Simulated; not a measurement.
# Au2Co2O4Pd2Eu2Tl4, PBE: a self-consistent calculation at fixed positions

Program: an electronic-structure code (development build), plane waves with its own PAW datasets. The cell is a stack of two films. It was generated, and needn't be a real material.

## Input

Lengths are in Å, energies in eV and positions fractional. Keys for the starting density, mixing and convergence are left out.

```yaml
crystal:
  lattice:
    - [4.371355, 0.002168, -0.007773]
    - [2.178547, 4.88458, -0.005163]
    - [-0.022584, -0.003372, 12.666189]
  atoms:
    - { symbol: Au, position: [0.476683, 0.633651, 0.179864] }
    - { symbol: Au, position: [0.801104, 0.97537, 0.108138] }
    - { symbol: Co, position: [0.086276, 0.394505, 0.039096] }
    - { symbol: Co, position: [0.185867, 0.245544, 0.250579] }
    - { symbol: O, position: [0.511924, 0.436868, 0.061425] }
    - { symbol: O, position: [0.860412, 0.638393, 0.187031] }
    - { symbol: O, position: [0.704803, 0.216268, 0.218303] }
    - { symbol: O, position: [0.360381, 0.040464, 0.101896] }
    - { symbol: Pd, position: [0.167187, 0.837605, 0.467278] }
    - { symbol: Pd, position: [0.620919, 0.998888, 0.812765] }
    - { symbol: Eu, position: [0.470666, 0.277061, 0.464821] }
    - { symbol: Eu, position: [0.309578, 0.548996, 0.800661] }
    - { symbol: Tl, position: [0.992279, 0.146392, 0.924978] }
    - { symbol: Tl, position: [0.739351, 0.690275, 0.592355] }
    - { symbol: Tl, position: [0.756262, 0.710174, 0.329432] }
    - { symbol: Tl, position: [0.019813, 0.109738, 0.662496] }
kpoints:
  mp_grid: { grid: [5, 4, 2], shift: [0.5, 0.0, 0.5] }
magnetization:
  spin_polarized: false
scf:
  occupations: { method: fermi_dirac }
  lower_state_search: "off"
hamiltonian:
  pseudopotentials: { kind: paw }
  xc: pbe
basis:
  ecutwfc: 420
```

## Result

- Free energy: -116040.3880 eV per cell, -7252.5242 eV per atom (its zero depends on the PAW datasets)
- Energy extrapolated to zero smearing: -116039.3626 eV per cell
- Valence electrons: 218
- k-points at the start of the run: 20
- Spin: not polarised

Electrons near each atom are the smooth valence density's integral over a sphere (radii in Å: Au 1.40, Co 1.39, O 0.95, Pd 1.40, Eu 1.40, Tl 1.40). The spheres may overlap, only waves up to 11 Å⁻¹ are summed, and the values aren't ionic charges.

| Atom | Electrons |
|---|---|
| Au 1 | 19.36 |
| Au 2 | 18.86 |
| Co 3 | 17.19 |
| Co 4 | 16.50 |
| O 5 | 5.76 |
| O 6 | 6.17 |
| O 7 | 5.75 |
| O 8 | 5.78 |
| Pd 9 | 17.38 |
| Pd 10 | 17.41 |
| Eu 11 | 14.81 |
| Eu 12 | 14.80 |
| Tl 13 | 11.78 |
| Tl 14 | 11.44 |
| Tl 15 | 11.99 |
| Tl 16 | 11.43 |

Long-wave Fourier components of the smooth valence density, as its integral over the cell times exp(-iG·r), in electrons:

| h k l | d, Å | Re | Im |
|---|---|---|---|
| 0 0 1 | 12.666 | 18.9 | -29.2 |
| 0 0 2 | 6.333 | -7.59 | -20.9 |
| 0 1 0 | 4.883 | 7.51 | -6.15 |
| 0 1 -1 | 4.557 | -3.42 | -32.0 |
| 0 1 1 | 4.556 | -3.80 | -5.84 |
| 0 0 3 | 4.222 | -40.2 | -16.9 |
| 1 0 0 | 3.991 | -0.01 | -2.56 |
| 1 1 0 | 3.989 | -7.34 | 9.69 |
| 0 1 -2 | 3.868 | -1.56 | -8.93 |
| 0 1 2 | 3.866 | 5.51 | -1.05 |
| 1 0 -1 | 3.810 | 5.89 | 3.71 |
| 1 1 -1 | 3.808 | 1.12 | -9.66 |
| 1 0 1 | 3.804 | 5.65 | 7.59 |
| 1 1 1 | 3.801 | -19.8 | 13.1 |

This state isn't known to be the ground state.
